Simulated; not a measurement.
# Ho7B16, a composed functional: a self-consistent calculation at fixed positions

Program: an electronic-structure code (development build), plane waves with its own PAW datasets. The cell is a crystal's, with a point defect. It was generated, and needn't be a real material.

## Input

Lengths are in Å, energies in eV and positions fractional. Keys for the starting density, mixing and convergence are left out.

```yaml
crystal:
  lattice:
    - [3.121911, 5.83421, -0.156304]
    - [-3.442715, 6.019426, -0.127768]
    - [-0.032539, -0.187012, 7.349764]
  atoms:
    - { symbol: Ho, position: [0.025554, 0.000559, 0.010328] }
    - { symbol: Ho, position: [0.012317, 0.483385, 0.004056] }
    - { symbol: Ho, position: [0.480996, 0.997569, 0.518364] }
    - { symbol: Ho, position: [0.492895, 0.512444, 0.01227] }
    - { symbol: Ho, position: [0.480606, 0.502884, 0.503833] }
    - { symbol: Ho, position: [0.00147, 0.001376, 0.468806] }
    - { symbol: Ho, position: [0.028632, 0.49578, 0.490625] }
    - { symbol: B, position: [0.699177, 0.147793, 0.291124] }
    - { symbol: B, position: [0.653207, 0.677617, 0.256495] }
    - { symbol: B, position: [0.179694, 0.17011, 0.257504] }
    - { symbol: B, position: [0.167268, 0.151008, 0.747685] }
    - { symbol: B, position: [0.139211, 0.710328, 0.256932] }
    - { symbol: B, position: [0.165231, 0.64674, 0.748756] }
    - { symbol: B, position: [0.650705, 0.195725, 0.745294] }
    - { symbol: B, position: [0.627013, 0.677896, 0.754413] }
    - { symbol: B, position: [0.294684, 0.363671, 0.24694] }
    - { symbol: B, position: [0.305838, 0.872698, 0.282321] }
    - { symbol: B, position: [0.866423, 0.31031, 0.267774] }
    - { symbol: B, position: [0.845558, 0.306939, 0.729691] }
    - { symbol: B, position: [0.846377, 0.844456, 0.257995] }
    - { symbol: B, position: [0.835075, 0.844932, 0.753857] }
    - { symbol: B, position: [0.305687, 0.347751, 0.752054] }
    - { symbol: B, position: [0.311572, 0.82237, 0.761066] }
kpoints:
  mp_grid: { grid: [3, 3, 3], shift: [0.0, 0.5, 0.0] }
magnetization:
  spin_polarized: false
scf:
  occupations: { method: fermi_dirac }
  lower_state_search: "off"
hamiltonian:
  pseudopotentials: { kind: paw }
  xc: { exchange: { pbe: 0.87, rpw86: 0.13 }, correlation: lda }
basis:
  ecutwfc: 420
```

## Result

- Free energy: -82384.1397 eV per cell, -3581.9191 eV per atom (its zero depends on the PAW datasets)
- Energy extrapolated to zero smearing: -82382.1879 eV per cell
- Valence electrons: 195
- k-points at the start of the run: 14
- Spin: not polarised

Electrons near each atom are the smooth valence density's integral over a sphere (radii in Å: Ho 1.40, B 1.15). The spheres may overlap, only waves up to 11 Å⁻¹ are summed, and the values aren't ionic charges.

| Atom | Electrons |
|---|---|
| Ho 1 | 19.22 |
| Ho 2 | 19.18 |
| Ho 3 | 19.25 |
| Ho 4 | 19.14 |
| Ho 5 | 19.26 |
| Ho 6 | 19.65 |
| Ho 7 | 19.32 |
| B 8 | 2.98 |
| B 9 | 2.68 |
| B 10 | 3.19 |
| B 11 | 2.92 |
| B 12 | 3.22 |
| B 13 | 3.11 |
| B 14 | 2.85 |
| B 15 | 2.76 |
| B 16 | 2.88 |
| B 17 | 3.15 |
| B 18 | 3.00 |
| B 19 | 2.94 |
| B 20 | 3.11 |
| B 21 | 2.68 |
| B 22 | 3.02 |
| B 23 | 3.02 |

Long-wave Fourier components of the smooth valence density, as the integral over the cell of the density times exp(-iG·r), in electrons:

| h k l | d, Å | Re | Im |
|---|---|---|---|
| 0 0 1 | 7.343 | -20.9 | -5.28 |
| 1 1 0 | 5.914 | 19.6 | -2.24 |
| 0 1 0 | 5.875 | -16.6 | -0.68 |
| 1 0 0 | 5.604 | 20.0 | -14.5 |
| 1 1 -1 | 4.722 | 16.2 | -0.40 |
| 0 1 -1 | 4.621 | -17.2 | 1.89 |
| 0 1 1 | 4.554 | -16.6 | -1.34 |
| 1 0 -1 | 4.527 | 16.5 | 10.4 |
| 1 1 1 | 4.498 | 15.3 | -10.1 |
| 1 0 1 | 4.386 | 16.5 | -6.66 |
| 0 0 2 | 3.671 | 76.6 | 0.90 |
| 1 2 0 | 3.465 | 14.8 | -5.16 |
| 2 1 0 | 3.299 | -14.4 | 2.87 |
| 1 -1 0 | 3.279 | 14.7 | 7.07 |

This state isn't known to be the ground state. Spin polarisation was switched off, and a magnetic state may lie much lower.
